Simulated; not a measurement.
# Pt4Cd4Sr4, a composed functional: a self-consistent calculation at fixed positions

Program: an electronic-structure code (development build), plane waves with its own PAW datasets. The cell is strained, with displaced atoms. It was generated, and needn't be a real material.

## Input

Lengths are in Å, energies in eV and positions fractional. Keys for the starting density, mixing and convergence are left out.

```yaml
crystal:
  lattice:
    - [7.578717, -0.000851, 0.012533]
    - [-0.000503, 4.487553, -0.011607]
    - [0.014293, -0.022394, 8.635758]
  atoms:
    - { symbol: Pt, position: [0.33337, 0.220044, 0.415999] }
    - { symbol: Pt, position: [0.224964, 0.786872, 0.907193] }
    - { symbol: Pt, position: [0.755002, 0.302256, 0.148454] }
    - { symbol: Pt, position: [0.742384, 0.745402, 0.59809] }
    - { symbol: Cd, position: [0.157854, 0.263155, 0.059051] }
    - { symbol: Cd, position: [0.355976, 0.716167, 0.580225] }
    - { symbol: Cd, position: [0.66025, 0.206142, 0.415074] }
    - { symbol: Cd, position: [0.87894, 0.752448, 0.945393] }
    - { symbol: Sr, position: [0.983819, 0.24889, 0.676052] }
    - { symbol: Sr, position: [0.457229, 0.742691, 0.210078] }
    - { symbol: Sr, position: [0.543499, 0.238063, 0.806408] }
    - { symbol: Sr, position: [0.938758, 0.711102, 0.313734] }
kpoints:
  mp_grid: { grid: [3, 4, 2], shift: [0.0, 0.0, 0.5] }
magnetization:
  spin_polarized: false
scf:
  occupations: { method: cold, width: 0.0196 }
  lower_state_search: "off"
hamiltonian:
  pseudopotentials: { kind: paw }
  xc: { exchange: r2scan, correlation: pbesol }
basis:
  ecutwfc: 500
```

## Result

- Free energy: -97562.8667 eV per cell, -8130.2389 eV per atom (its zero depends on the PAW datasets)
- Energy extrapolated to zero smearing: -97562.8664 eV per cell
- Valence electrons: 192
- k-points at the start of the run: 12
- Spin: not polarised

Electrons near each atom are the smooth valence density's integral over a sphere (radii in Å: Pt 1.40, Cd 1.40, Sr 1.40). The spheres may overlap, only waves up to 11 Å⁻¹ are summed, and the values aren't ionic charges.

| Atom | Electrons |
|---|---|
| Pt 1 | 17.13 |
| Pt 2 | 17.06 |
| Pt 3 | 17.14 |
| Pt 4 | 17.10 |
| Cd 5 | 18.84 |
| Cd 6 | 18.86 |
| Cd 7 | 19.18 |
| Cd 8 | 18.82 |
| Sr 9 | 8.09 |
| Sr 10 | 8.12 |
| Sr 11 | 8.03 |
| Sr 12 | 8.18 |

Long-wave Fourier components of the smooth valence density, as its integral over the cell times exp(-iG·r), in electrons:

| h k l | d, Å | Re | Im |
|---|---|---|---|
| 0 0 1 | 8.636 | -3.79 | -4.54 |
| 1 0 0 | 7.579 | -3.81 | 4.85 |
| 1 0 1 | 5.705 | 46.0 | -3.58 |
| 1 0 -1 | 5.687 | 29.8 | -14.3 |
| 0 1 0 | 4.487 | -0.55 | 0.83 |
| 0 0 2 | 4.318 | 35.0 | -1.27 |
| 0 1 -1 | 3.990 | 32.7 | 0.80 |
| 0 1 1 | 3.974 | -38.7 | 6.05 |
| 1 -1 0 | 3.862 | -6.28 | -11.2 |
| 1 1 0 | 3.861 | 0.15 | 5.51 |
| 2 0 0 | 3.789 | -41.0 | 14.6 |
| 1 0 2 | 3.757 | 11.7 | -16.4 |
| 1 0 -2 | 3.746 | -1.75 | -10.1 |
| 1 -1 1 | 3.533 | -0.19 | -1.99 |

This state isn't known to be the ground state.
